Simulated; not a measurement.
# O3PbTi, r2SCAN: a self-consistent calculation at fixed positions

Program: an electronic-structure code (development build), plane waves with its own PAW datasets. The cell is strained, with displaced atoms. It was generated, and needn't be a real material.

## Input

Lengths are in Å, energies in eV and positions fractional. Keys for the starting density, mixing and convergence are left out.

```yaml
crystal:
  lattice:
    - [3.81990992, 0.04495049, 0.0073773]
    - [0.04495049, 3.89691561, 0.01530033]
    - [0.00781363, 0.01620528, 4.1007895]
  atoms:
    - { symbol: O, position: [0.49672121, 0.9965966, 0.62807533] }
    - { symbol: O, position: [0.004508, 0.47942952, 0.62783596] }
    - { symbol: O, position: [0.51064637, 0.49878656, 0.13722903] }
    - { symbol: Pb, position: [0.01620881, 0.02684556, 0.02814029] }
    - { symbol: Ti, position: [0.50459911, 0.49683926, 0.5404261] }
kpoints:
  mp_grid: { grid: [5, 5, 5], shift: [0.0, 0.0, 0.0] }
magnetization:
  spin_polarized: true
scf:
  occupations: { method: tetrahedron }
hamiltonian:
  pseudopotentials: { kind: paw }
  xc: r2scan
basis:
  ecutwfc: 500
```

## Result

- Free energy: -16135.5977 eV per cell, -3227.1195 eV per atom (its zero depends on the PAW datasets)
- Valence electrons: 44
- k-points at the start of the run: 63
- Spin: collinear, with every site's spin moment under 0.01 μB

Electrons near each atom are the smooth valence density's integral over a sphere (radii in Å: O 0.95, Pb 1.40, Ti 1.40). The spheres may overlap, only waves up to 11 Å⁻¹ are summed, and the values aren't ionic charges.

| Atom | Electrons |
|---|---|
| O 1 | 5.75 |
| O 2 | 5.78 |
| O 3 | 5.83 |
| Pb 4 | 11.85 |
| Ti 5 | 12.51 |

Long-wave Fourier components of the smooth valence density, as the integral over the cell of the density times exp(-iG·r), in electrons:

| h k l | d, Å | Re | Im |
|---|---|---|---|
| 0 0 1 | 4.101 | -2.94 | 4.03 |
| 0 1 0 | 3.896 | -4.41 | -2.29 |
| 1 0 0 | 3.819 | -4.36 | -0.59 |
| 0 1 1 | 2.836 | 10.8 | -0.32 |
| 0 1 -1 | 2.813 | 10.4 | -1.07 |
| 1 0 1 | 2.800 | 10.8 | -0.21 |
| 1 0 -1 | 2.790 | 10.3 | -0.87 |
| 1 1 0 | 2.760 | 9.00 | -2.73 |
| 1 -1 0 | 2.696 | 9.03 | 0.46 |
| 1 1 1 | 2.298 | 7.01 | -8.68 |
| 1 1 -1 | 2.281 | 6.99 | 6.36 |
| 1 -1 -1 | 2.256 | 7.49 | 7.43 |
| 1 -1 1 | 2.250 | 6.49 | -7.33 |
| 0 0 2 | 2.050 | 7.72 | -13.4 |

This state isn't known to be the ground state.
